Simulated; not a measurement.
# Cl4Mn2, a composed functional: a self-consistent calculation at fixed positions

Program: an electronic-structure code (development build), plane waves with its own PAW datasets. The cell is a known structure type with other elements put in, at an estimated volume. It was generated, and needn't be a real material.

## Input

Lengths are in Å, energies in eV and positions fractional. Keys for the starting density, mixing and convergence are left out.

```yaml
crystal:
  lattice:
    - [0.0, 5.419978, 0.0]
    - [5.419978, 0.0, 0.0]
    - [2.709989, 2.709989, -5.186029]
  atoms:
    - { symbol: Cl, position: [0.375, 0.375, 0.75], spin: 0.0 }
    - { symbol: Cl, position: [0.625, 0.125, 0.25], spin: 0.0 }
    - { symbol: Cl, position: [0.875, 0.875, 0.75], spin: 0.0 }
    - { symbol: Cl, position: [0.125, 0.625, 0.25], spin: 0.0 }
    - { symbol: Mn, position: [0.0, 0.0, 0.0], spin: 4.5 }
    - { symbol: Mn, position: [0.75, 0.25, 0.5], spin: 4.5 }
kpoints:
  mp_grid: { grid: [2, 2, 2], shift: [0, 0, 0] }
magnetization:
  spin_polarized: true
scf:
  occupations: { method: fermi_dirac }
  lower_state_search: full
hamiltonian:
  pseudopotentials: { kind: paw }
  xc:
    exchange: pbe
    correlation: pbe
    exx: { coeff: 0.311, omega: 0.201 }
basis:
  ecutwfc: 420
```

## Result

The hybrid ran on the mesh above. Its free energy and density were then corrected to a 4×4×4 mesh, by adding the change that a PBE run showed between the two meshes.

- Free energy: -12126.5965 eV per cell, -2021.0994 eV per atom (its zero depends on the PAW datasets)
- Valence electrons: 58
- Spin: collinear
- Total spin moment of the cell: about 0.0 μB

Electrons near each atom are the smooth valence density's integral over a sphere (radii in Å: Cl 1.28, Mn 1.40). The spheres may overlap, only waves up to 11 Å⁻¹ are summed, and the values aren't ionic charges. The spin moments are the program's own, from other spheres that don't overlap.

| Atom | Electrons | Spin moment, μB |
|---|---|---|
| Cl 1 | 6.33 | 0.00 |
| Cl 2 | 6.33 | 0.00 |
| Cl 3 | 6.33 | 0.00 |
| Cl 4 | 6.33 | 0.00 |
| Mn 5 | 14.19 | -4.29 |
| Mn 6 | 14.19 | 4.29 |

Long-wave Fourier components of the smooth valence density, as the integral over the cell of the density times exp(-iG·r), in electrons:

| h k l | d, Å | Re | Im |
|---|---|---|---|
| 0 1 0 | 4.804 | 12.5 | -12.5 |
| 0 1 1 | 4.804 | 12.5 | 12.5 |
| 1 0 0 | 4.804 | 12.5 | 12.5 |
| 1 0 1 | 4.804 | 12.5 | -12.5 |
| 1 1 0 | 3.082 | 20.9 | 14.8 |
| 1 1 2 | 3.082 | 20.9 | -14.8 |
| 1 -1 1 | 3.082 | 20.9 | 14.8 |
| 1 -1 -1 | 3.082 | 20.9 | -14.8 |
| 0 1 2 | 2.915 | 10.0 | -10.0 |
| 0 1 -1 | 2.915 | 10.0 | 10.0 |
| 1 0 2 | 2.915 | 10.0 | 10.0 |
| 1 0 -1 | 2.915 | 10.0 | -10.0 |
| 0 2 1 | 2.710 | 7.47 | 0.00 |
| 2 0 1 | 2.710 | 7.47 | 0.00 |

This state isn't known to be the ground state. The atoms' spin moments are those before the correction to the finer mesh.
